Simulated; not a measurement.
# O6AuGd2, PBE: a self-consistent calculation at fixed positions

Program: an electronic-structure code (development build), plane waves with its own PAW datasets. The cell is a crystal's, with a point defect. It was generated, and needn't be a real material.

## Input

Lengths are in Å, energies in eV and positions fractional. Keys for the starting density, mixing and convergence are left out.

```yaml
crystal:
  lattice:
    - [3.675856, 0.016602, -0.024143]
    - [-0.079145, 5.559625, 0.053326]
    - [-1.622969, -0.033893, 7.011233]
  atoms:
    - { symbol: O, position: [0.119683, 0.793787, 0.782232] }
    - { symbol: O, position: [0.885785, 0.207314, 0.205826] }
    - { symbol: Au, position: [0.006289, 0.009379, 0.006999] }
    - { symbol: Gd, position: [0.978069, 0.001132, 0.49665] }
    - { symbol: O, position: [0.189788, 0.306507, 0.878353] }
    - { symbol: O, position: [0.867593, 0.687839, 0.124499] }
    - { symbol: Gd, position: [0.371168, 0.482239, 0.228526] }
    - { symbol: O, position: [0.460645, 0.738573, 0.48025] }
    - { symbol: O, position: [0.468042, 0.278408, 0.51104] }
kpoints:
  mp_grid: { grid: [5, 3, 3], shift: [0.0, 0.0, 0.0] }
magnetization:
  spin_polarized: false
scf:
  occupations: { method: fermi_dirac }
  lower_state_search: "off"
hamiltonian:
  pseudopotentials: { kind: paw }
  xc: pbe
basis:
  ecutwfc: 420
```

## Result

- Free energy: -35202.9198 eV per cell, -3911.4355 eV per atom (its zero depends on the PAW datasets)
- Energy extrapolated to zero smearing: -35202.2250 eV per cell
- Valence electrons: 91
- k-points at the start of the run: 23
- Spin: not polarised

Electrons near each atom are the smooth valence density's integral over a sphere (radii in Å: O 0.95, Au 1.40, Gd 1.40). The spheres may overlap, only waves up to 11 Å⁻¹ are summed, and the values aren't ionic charges.

| Atom | Electrons |
|---|---|
| O 1 | 5.38 |
| O 2 | 5.67 |
| Au 3 | 17.99 |
| Gd 4 | 15.80 |
| O 5 | 5.36 |
| O 6 | 5.59 |
| Gd 7 | 15.92 |
| O 8 | 5.51 |
| O 9 | 5.48 |

Long-wave Fourier components of the smooth valence density, as its integral over the cell times exp(-iG·r), in electrons:

| h k l | d, Å | Re | Im |
|---|---|---|---|
| 0 0 1 | 7.000 | 2.88 | -16.9 |
| 0 1 0 | 5.560 | 13.6 | -2.69 |
| 0 1 1 | 4.366 | -4.79 | 10.8 |
| 0 1 -1 | 4.342 | 2.25 | -13.8 |
| 1 0 0 | 3.576 | 19.3 | -10.7 |
| 1 0 -1 | 3.533 | 11.7 | -7.87 |
| 0 0 2 | 3.500 | 14.5 | -3.94 |
| 1 -1 0 | 3.019 | 32.1 | 7.68 |
| 1 -1 -1 | 2.997 | -6.28 | 6.56 |
| 1 1 0 | 2.996 | 28.3 | 9.93 |
| 0 1 2 | 2.970 | 30.8 | 2.19 |
| 1 1 -1 | 2.967 | -7.64 | 6.22 |
| 0 1 -2 | 2.954 | 26.2 | -2.36 |
| 1 0 1 | 2.922 | 16.6 | 4.14 |

This state isn't known to be the ground state.
